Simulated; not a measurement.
# Ir5Th, PBE: a self-consistent calculation at fixed positions

Program: an electronic-structure code (development build), plane waves with its own PAW datasets. The cell matches entry 1522075 of the Crystallography Open Database, at 0.988 times its volume per atom.

## Input

Lengths are in Å, energies in eV and positions fractional. Keys for the starting density, mixing and convergence are left out.

```yaml
crystal:
  lattice:
    - [5.310413, 0.0, 0.0]
    - [-2.655206, 4.598955, 0.0]
    - [0.0, 0.0, 4.250721]
  atoms:
    - { symbol: Ir, position: [0.5, 0.0, 0.5] }
    - { symbol: Ir, position: [0.5, 0.5, 0.5] }
    - { symbol: Ir, position: [0.0, 0.5, 0.5] }
    - { symbol: Ir, position: [0.3333, 0.6667, 0.0] }
    - { symbol: Ir, position: [0.6666, 0.3333, 0.0] }
    - { symbol: Th, position: [0.0, 0.0, 0.0] }
kpoints:
  mp_grid: { grid: [4, 4, 4], shift: [0.0, 0.0, 0.5] }
magnetization:
  spin_polarized: false
scf:
  occupations: { method: fermi_dirac }
  lower_state_search: "off"
hamiltonian:
  pseudopotentials: { kind: paw }
  xc: pbe
basis:
  ecutwfc: 420
```

## Result

- Free energy: -72912.6124 eV per cell, -12152.1021 eV per atom (its zero depends on the PAW datasets)
- Energy extrapolated to zero smearing: -72912.4878 eV per cell
- Valence electrons: 97
- k-points at the start of the run: 14
- Spin: not polarised

Electrons near each atom are the smooth valence density's integral over a sphere (radii in Å: Ir 1.40, Th 1.40). The spheres may overlap, only waves up to 11 Å⁻¹ are summed, and the values aren't ionic charges.

| Atom | Electrons |
|---|---|
| Ir 1 | 16.25 |
| Ir 2 | 16.25 |
| Ir 3 | 16.25 |
| Ir 4 | 16.28 |
| Ir 5 | 16.28 |
| Th 6 | 8.57 |

Long-wave Fourier components of the smooth valence density, as its integral over the cell times exp(-iG·r), in electrons:

| h k l | d, Å | Re | Im |
|---|---|---|---|
| 0 1 0 | 4.599 | -19.6 | 0.00 |
| 1 0 0 | 4.599 | -19.6 | 0.00 |
| 1 -1 0 | 4.599 | -19.6 | 0.00 |
| 0 0 1 | 4.251 | -6.12 | 0.00 |
| 0 1 1 | 3.122 | 4.09 | 0.00 |
| 0 1 -1 | 3.122 | 4.09 | 0.00 |
| 1 0 1 | 3.122 | 4.09 | 0.00 |
| 1 0 -1 | 3.122 | 4.09 | 0.00 |
| 1 -1 1 | 3.122 | 4.09 | 0.00 |
| 1 -1 -1 | 3.122 | 4.09 | 0.00 |
| 1 1 0 | 2.655 | 11.3 | 0.01 |
| 1 -2 0 | 2.655 | 11.3 | 0.01 |
| 2 -1 0 | 2.655 | 11.3 | 0.01 |
| 0 2 0 | 2.300 | 16.0 | 0.00 |

This state isn't known to be the ground state.
